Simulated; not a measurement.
# CdSi2Te4, revPBE: a self-consistent calculation at fixed positions

Program: an electronic-structure code (development build), plane waves with its own PAW datasets. The cell is a known structure type with other elements put in, then strained and with its atoms displaced. It was generated, and needn't be a real material.

## Input

Lengths are in Å, energies in eV and positions fractional. Keys for the starting density, mixing and convergence are left out.

```yaml
crystal:
  lattice:
    - [0.008445, 6.031607, 0.008637]
    - [6.054375, 0.008445, 0.00391]
    - [3.027621, 3.011655, -5.844767]
  atoms:
    - { symbol: Cd, position: [0.015205, 0.988552, 0.004101] }
    - { symbol: Si, position: [0.733235, 0.231286, 0.51624] }
    - { symbol: Si, position: [0.494733, 0.490146, 0.009422] }
    - { symbol: Te, position: [0.396639, 0.387773, 0.730951] }
    - { symbol: Te, position: [0.603422, 0.125318, 0.264899] }
    - { symbol: Te, position: [0.880855, 0.876887, 0.726857] }
    - { symbol: Te, position: [0.134418, 0.598719, 0.270313] }
kpoints:
  mp_grid: { grid: [4, 4, 3], shift: [0.5, 0.0, 0.5] }
magnetization:
  spin_polarized: false
scf:
  occupations: { method: fermi_dirac }
  lower_state_search: "off"
hamiltonian:
  pseudopotentials: { kind: paw }
  xc: revpbe
basis:
  ecutwfc: 420
```

## Result

- Free energy: -37480.2018 eV per cell, -5354.3145 eV per atom (its zero depends on the PAW datasets)
- Energy extrapolated to zero smearing: -37480.1140 eV per cell
- Valence electrons: 92
- k-points at the start of the run: 24
- Spin: not polarised

Electrons near each atom are the smooth valence density's integral over a sphere (radii in Å: Cd 1.40, Si 1.40, Te 1.40). The spheres may overlap, only waves up to 11 Å⁻¹ are summed, and the values aren't ionic charges.

| Atom | Electrons |
|---|---|
| Cd 1 | 18.85 |
| Si 2 | 3.42 |
| Si 3 | 3.32 |
| Te 4 | 14.24 |
| Te 5 | 14.21 |
| Te 6 | 14.20 |
| Te 7 | 14.21 |

Long-wave Fourier components of the smooth valence density, as its integral over the cell times exp(-iG·r), in electrons:

| h k l | d, Å | Re | Im |
|---|---|---|---|
| 0 0 1 | 5.851 | 11.1 | -0.41 |
| 0 1 0 | 5.380 | 13.0 | -2.50 |
| 0 1 1 | 5.375 | 12.7 | 3.72 |
| 1 0 0 | 5.368 | 11.8 | -0.06 |
| 1 0 1 | 5.355 | 11.5 | -3.53 |
| 1 1 1 | 4.279 | 16.2 | -0.76 |
| 1 -1 0 | 4.267 | 16.2 | -2.66 |
| 1 1 0 | 3.459 | 17.8 | 41.8 |
| 1 -1 -1 | 3.449 | 15.2 | -43.3 |
| 1 1 2 | 3.449 | 18.1 | -42.7 |
| 1 -1 1 | 3.446 | 18.4 | 38.2 |
| 0 1 -1 | 3.281 | 14.6 | 1.49 |
| 1 0 -1 | 3.280 | 15.1 | -2.80 |
| 0 1 2 | 3.277 | 14.6 | -0.83 |

This state isn't known to be the ground state.
